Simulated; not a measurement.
# ZnP2K4, a composed functional: a self-consistent calculation at fixed positions

Program: an electronic-structure code (development build), plane waves with its own PAW datasets. The cell is strained, with displaced atoms. It was generated, and needn't be a real material.

## Input

Lengths are in Å, energies in eV and positions fractional. Keys for the starting density, mixing and convergence are left out.

```yaml
crystal:
  lattice:
    - [5.90829, -0.15069, -0.063661]
    - [-3.084647, 4.995647, -0.020996]
    - [-0.010787, -3.373896, 8.990666]
  atoms:
    - { symbol: Zn, position: [0.002702, 0.000488, 0.001597] }
    - { symbol: P, position: [0.082844, 0.165936, 0.253415] }
    - { symbol: P, position: [0.895607, 0.820337, 0.748456] }
    - { symbol: K, position: [0.394112, 0.77809, 0.166926] }
    - { symbol: K, position: [0.616628, 0.214612, 0.832008] }
    - { symbol: K, position: [0.203781, 0.423349, 0.628667] }
    - { symbol: K, position: [0.787605, 0.575798, 0.377059] }
kpoints:
  mp_grid: { grid: [4, 4, 2], shift: [0.5, 0.5, 0.5] }
magnetization:
  spin_polarized: false
scf:
  occupations: { method: fermi_dirac }
  lower_state_search: "off"
hamiltonian:
  pseudopotentials: { kind: paw }
  xc: { exchange: rpbe, correlation: pbe }
basis:
  ecutwfc: 420
```

## Result

- Free energy: -11013.5079 eV per cell, -1573.3583 eV per atom (its zero depends on the PAW datasets)
- Energy extrapolated to zero smearing: -11013.5077 eV per cell
- Valence electrons: 58
- k-points at the start of the run: 16
- Spin: not polarised

Electrons near each atom are the smooth valence density's integral over a sphere (radii in Å: Zn 1.40, P 1.39, K 1.40). The spheres may overlap, only waves up to 11 Å⁻¹ are summed, and the values aren't ionic charges.

| Atom | Electrons |
|---|---|
| Zn 1 | 11.36 |
| P 2 | 4.37 |
| P 3 | 4.36 |
| K 4 | 7.83 |
| K 5 | 7.84 |
| K 6 | 7.83 |
| K 7 | 7.83 |

Long-wave Fourier components of the smooth valence density, as its integral over the cell times exp(-iG·r), in electrons:

| h k l | d, Å | Re | Im |
|---|---|---|---|
| 0 0 1 | 8.952 | 7.88 | 0.12 |
| 1 -1 0 | 5.094 | 9.29 | 0.71 |
| 0 1 -1 | 4.853 | 10.5 | 0.27 |
| 1 0 0 | 4.839 | 9.50 | 0.69 |
| 1 -1 1 | 4.820 | 4.18 | -0.35 |
| 1 0 -1 | 4.687 | 4.69 | -0.40 |
| 0 1 0 | 4.583 | 4.09 | 0.14 |
| 0 0 2 | 4.476 | -4.07 | -0.16 |
| 1 -1 -1 | 4.118 | 1.72 | 0.87 |
| 0 1 -2 | 4.008 | 0.65 | 0.04 |
| 1 0 1 | 3.926 | 0.78 | -0.05 |
| 1 -1 2 | 3.714 | 27.1 | -1.06 |
| 1 0 -2 | 3.694 | 27.3 | -0.05 |
| 0 1 1 | 3.587 | 26.7 | -0.16 |

This state isn't known to be the ground state.
